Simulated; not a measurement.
# Yb2Cs2S6Zn2, r2SCAN: a self-consistent calculation at fixed positions

Program: an electronic-structure code (development build), plane waves with its own PAW datasets. The cell is a known structure type with other elements put in, then strained and with its atoms displaced. It was generated, and needn't be a real material.

## Input

Lengths are in Å, energies in eV and positions fractional. Keys for the starting density, mixing and convergence are left out.

```yaml
crystal:
  lattice:
    - [3.99782, 0.005244, 0.030451]
    - [1.988778, -7.731145, 0.001981]
    - [-0.080553, -0.018134, -10.57115]
  atoms:
    - { symbol: Yb, position: [0.986523, 0.017817, 0.004868] }
    - { symbol: Yb, position: [0.013592, 0.978714, 0.507085] }
    - { symbol: Cs, position: [0.750941, 0.521194, 0.750375] }
    - { symbol: Cs, position: [0.243421, 0.486537, 0.246949] }
    - { symbol: S, position: [0.409376, 0.252692, 0.938594] }
    - { symbol: S, position: [0.640571, 0.764265, 0.440176] }
    - { symbol: S, position: [0.636241, 0.7648, 0.052491] }
    - { symbol: S, position: [0.361845, 0.241197, 0.547998] }
    - { symbol: S, position: [0.060313, 0.902017, 0.746551] }
    - { symbol: S, position: [0.934727, 0.117908, 0.237551] }
    - { symbol: Zn, position: [0.468388, 0.075223, 0.743261] }
    - { symbol: Zn, position: [0.543641, 0.928711, 0.239457] }
kpoints:
  mp_grid: { grid: [5, 3, 2], shift: [0.5, 0.0, 0.5] }
magnetization:
  spin_polarized: false
scf:
  occupations: { method: methfessel_paxton, width: 0.0178 }
  lower_state_search: standard
hamiltonian:
  pseudopotentials: { kind: paw }
  xc: r2scan
basis:
  ecutwfc: 500
```

## Result

- Free energy: -51087.8706 eV per cell, -4257.3226 eV per atom (its zero depends on the PAW datasets)
- Energy extrapolated to zero smearing: -51087.8703 eV per cell
- Valence electrons: 126
- k-points at the start of the run: 15
- Spin: not polarised

Electrons near each atom are the smooth valence density's integral over a sphere (radii in Å: Yb 1.40, Cs 1.40, S 1.32, Zn 1.40). The spheres may overlap, only waves up to 11 Å⁻¹ are summed, and the values aren't ionic charges.

| Atom | Electrons |
|---|---|
| Yb 1 | 21.97 |
| Yb 2 | 21.97 |
| Cs 3 | 6.69 |
| Cs 4 | 6.69 |
| S 5 | 5.31 |
| S 6 | 5.35 |
| S 7 | 5.31 |
| S 8 | 5.26 |
| S 9 | 5.43 |
| S 10 | 5.39 |
| Zn 11 | 11.27 |
| Zn 12 | 11.25 |

Long-wave Fourier components of the smooth valence density, as its integral over the cell times exp(-iG·r), in electrons:

| h k l | d, Å | Re | Im |
|---|---|---|---|
| 0 0 1 | 10.570 | 0.71 | 0.24 |
| 0 1 0 | 7.734 | 59.0 | 0.00 |
| 0 1 1 | 6.252 | 8.59 | -4.48 |
| 0 1 -1 | 6.231 | -8.51 | -5.18 |
| 0 0 2 | 5.285 | 13.6 | -5.57 |
| 0 1 2 | 4.370 | 25.6 | -4.80 |
| 0 1 -2 | 4.357 | 25.2 | 6.16 |
| 1 0 0 | 3.873 | 15.3 | 1.68 |
| 1 1 0 | 3.868 | 13.6 | 2.16 |
| 0 2 0 | 3.867 | 42.8 | 0.96 |
| 1 0 -1 | 3.655 | -2.92 | 4.42 |
| 1 1 -1 | 3.649 | 1.99 | -1.90 |
| 0 2 1 | 3.635 | 10.3 | -7.16 |
| 0 2 -1 | 3.627 | -9.33 | -8.51 |

This state isn't known to be the ground state.
